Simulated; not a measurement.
# S4GeHgCu2, r2SCAN: a self-consistent calculation at fixed positions

Program: an electronic-structure code (development build), plane waves with its own PAW datasets. The cell is disordered. It was generated, and needn't be a real material.

## Input

Lengths are in Å, energies in eV and positions fractional. Keys for the starting density, mixing and convergence are left out.

```yaml
crystal:
  lattice:
    - [4.377588, 0.419594, -0.136243]
    - [1.050656, 6.112366, 1.112653]
    - [0.459651, 0.550871, 6.232324]
  atoms:
    - { symbol: S, position: [0.211495, 0.226807, 0.304313] }
    - { symbol: S, position: [0.348967, 0.714731, 0.111485] }
    - { symbol: S, position: [0.820815, 0.212888, 0.624933] }
    - { symbol: S, position: [0.33215, 0.109926, 0.85217] }
    - { symbol: Ge, position: [0.65274, 0.833846, 0.398772] }
    - { symbol: Hg, position: [0.249207, 0.526758, 0.547078] }
    - { symbol: Cu, position: [0.701058, 0.317261, 0.027661] }
    - { symbol: Cu, position: [0.85411, 0.762076, 0.843879] }
kpoints:
  mp_grid: { grid: [4, 3, 3], shift: [0.5, 0.5, 0.5] }
magnetization:
  spin_polarized: false
scf:
  occupations: { method: fermi_dirac }
  lower_state_search: "off"
hamiltonian:
  pseudopotentials: { kind: paw }
  xc: r2scan
basis:
  ecutwfc: 500
```

## Result

- Free energy: -35011.9863 eV per cell, -4376.4983 eV per atom (its zero depends on the PAW datasets)
- Energy extrapolated to zero smearing: -35011.9322 eV per cell
- Valence electrons: 96
- k-points at the start of the run: 18
- Spin: not polarised

Electrons near each atom are the smooth valence density's integral over a sphere (radii in Å: S 1.32, Ge 1.40, Hg 1.40, Cu 1.40). The spheres may overlap, only waves up to 11 Å⁻¹ are summed, and the values aren't ionic charges.

| Atom | Electrons |
|---|---|
| S 1 | 5.11 |
| S 2 | 5.13 |
| S 3 | 5.10 |
| S 4 | 5.09 |
| Ge 5 | 12.47 |
| Hg 6 | 18.58 |
| Cu 7 | 17.99 |
| Cu 8 | 18.05 |

Long-wave Fourier components of the smooth valence density, as the integral over the cell of the density times exp(-iG·r), in electrons:

| h k l | d, Å | Re | Im |
|---|---|---|---|
| 0 0 1 | 6.034 | 1.88 | 8.90 |
| 0 1 0 | 5.871 | -12.4 | 7.28 |
| 0 1 1 | 4.922 | -2.71 | -13.2 |
| 1 0 0 | 4.256 | -2.93 | 15.3 |
| 1 1 0 | 3.944 | -4.27 | 17.8 |
| 0 1 -1 | 3.736 | 11.7 | -7.87 |
| 1 1 1 | 3.578 | -0.01 | -14.2 |
| 1 0 -1 | 3.511 | 4.75 | 10.9 |
| 1 0 1 | 3.446 | -1.25 | 35.4 |
| 1 -1 0 | 3.099 | 2.51 | 4.83 |
| 1 1 -1 | 3.080 | 26.6 | -3.56 |
| 0 1 2 | 3.036 | -37.5 | 5.77 |
| 0 0 2 | 3.017 | 19.0 | 9.53 |
| 0 2 1 | 2.973 | -16.4 | 6.48 |

This state isn't known to be the ground state.
